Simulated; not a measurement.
# Ni4Bi4As4, r2SCAN: a self-consistent calculation at fixed positions

Program: an electronic-structure code (development build), plane waves with its own PAW datasets. The cell is a known structure type with other elements put in, at an estimated volume. It was generated, and needn't be a real material.

## Input

Lengths are in Å, energies in eV and positions fractional. Keys for the starting density, mixing and convergence are left out.

```yaml
crystal:
  lattice:
    - [6.886122, 0.0, 0.0]
    - [0.0, 4.148633, 0.0]
    - [0.0, 0.0, 8.031997]
  atoms:
    - { symbol: Ni, position: [0.855, 0.25, 0.064] }
    - { symbol: Ni, position: [0.645, 0.75, 0.564] }
    - { symbol: Ni, position: [0.355, 0.25, 0.436] }
    - { symbol: Ni, position: [0.145, 0.75, 0.936] }
    - { symbol: Bi, position: [0.972, 0.25, 0.684] }
    - { symbol: Bi, position: [0.528, 0.75, 0.184] }
    - { symbol: Bi, position: [0.472, 0.25, 0.816] }
    - { symbol: Bi, position: [0.028, 0.75, 0.316] }
    - { symbol: As, position: [0.243, 0.25, 0.122] }
    - { symbol: As, position: [0.257, 0.75, 0.622] }
    - { symbol: As, position: [0.743, 0.25, 0.378] }
    - { symbol: As, position: [0.757, 0.75, 0.878] }
kpoints:
  mp_grid: { grid: [3, 4, 3], shift: [0.0, 0.0, 0.5] }
magnetization:
  spin_polarized: false
scf:
  occupations: { method: fermi_dirac }
  lower_state_search: "off"
hamiltonian:
  pseudopotentials: { kind: paw }
  xc: r2scan
basis:
  ecutwfc: 500
```

## Result

- Free energy: -92479.7352 eV per cell, -7706.6446 eV per atom (its zero depends on the PAW datasets)
- Energy extrapolated to zero smearing: -92479.6405 eV per cell
- Valence electrons: 192
- k-points at the start of the run: 12
- Spin: not polarised

Electrons near each atom are the smooth valence density's integral over a sphere (radii in Å: Ni 1.38, Bi 1.40, As 1.40). The spheres may overlap, only waves up to 11 Å⁻¹ are summed, and the values aren't ionic charges.

| Atom | Electrons |
|---|---|
| Ni 1 | 17.41 |
| Ni 2 | 17.41 |
| Ni 3 | 17.41 |
| Ni 4 | 17.41 |
| Bi 5 | 12.81 |
| Bi 6 | 12.81 |
| Bi 7 | 12.81 |
| Bi 8 | 12.81 |
| As 9 | 14.16 |
| As 10 | 14.16 |
| As 11 | 14.16 |
| As 12 | 14.16 |

Long-wave Fourier components of the smooth valence density, as its integral over the cell times exp(-iG·r), in electrons:

| h k l | d, Å | Re | Im |
|---|---|---|---|
| 1 0 1 | 5.228 | 19.7 | 0.00 |
| 1 0 -1 | 5.228 | 19.7 | 0.00 |
| 0 0 2 | 4.016 | 16.8 | 0.00 |
| 0 1 1 | 3.686 | -19.9 | 0.00 |
| 0 1 -1 | 3.686 | 19.9 | 0.00 |
| 1 0 2 | 3.469 | -6.03 | 0.00 |
| 1 0 -2 | 3.469 | 6.03 | 0.00 |
| 2 0 0 | 3.443 | -24.3 | 0.00 |
| 1 1 1 | 3.250 | 8.35 | 0.00 |
| 1 1 -1 | 3.250 | 8.35 | 0.00 |
| 1 -1 1 | 3.250 | -8.35 | 0.00 |
| 1 -1 -1 | 3.250 | -8.35 | 0.00 |
| 2 0 1 | 3.165 | 8.25 | 0.00 |
| 2 0 -1 | 3.165 | -8.25 | 0.00 |

This state isn't known to be the ground state.
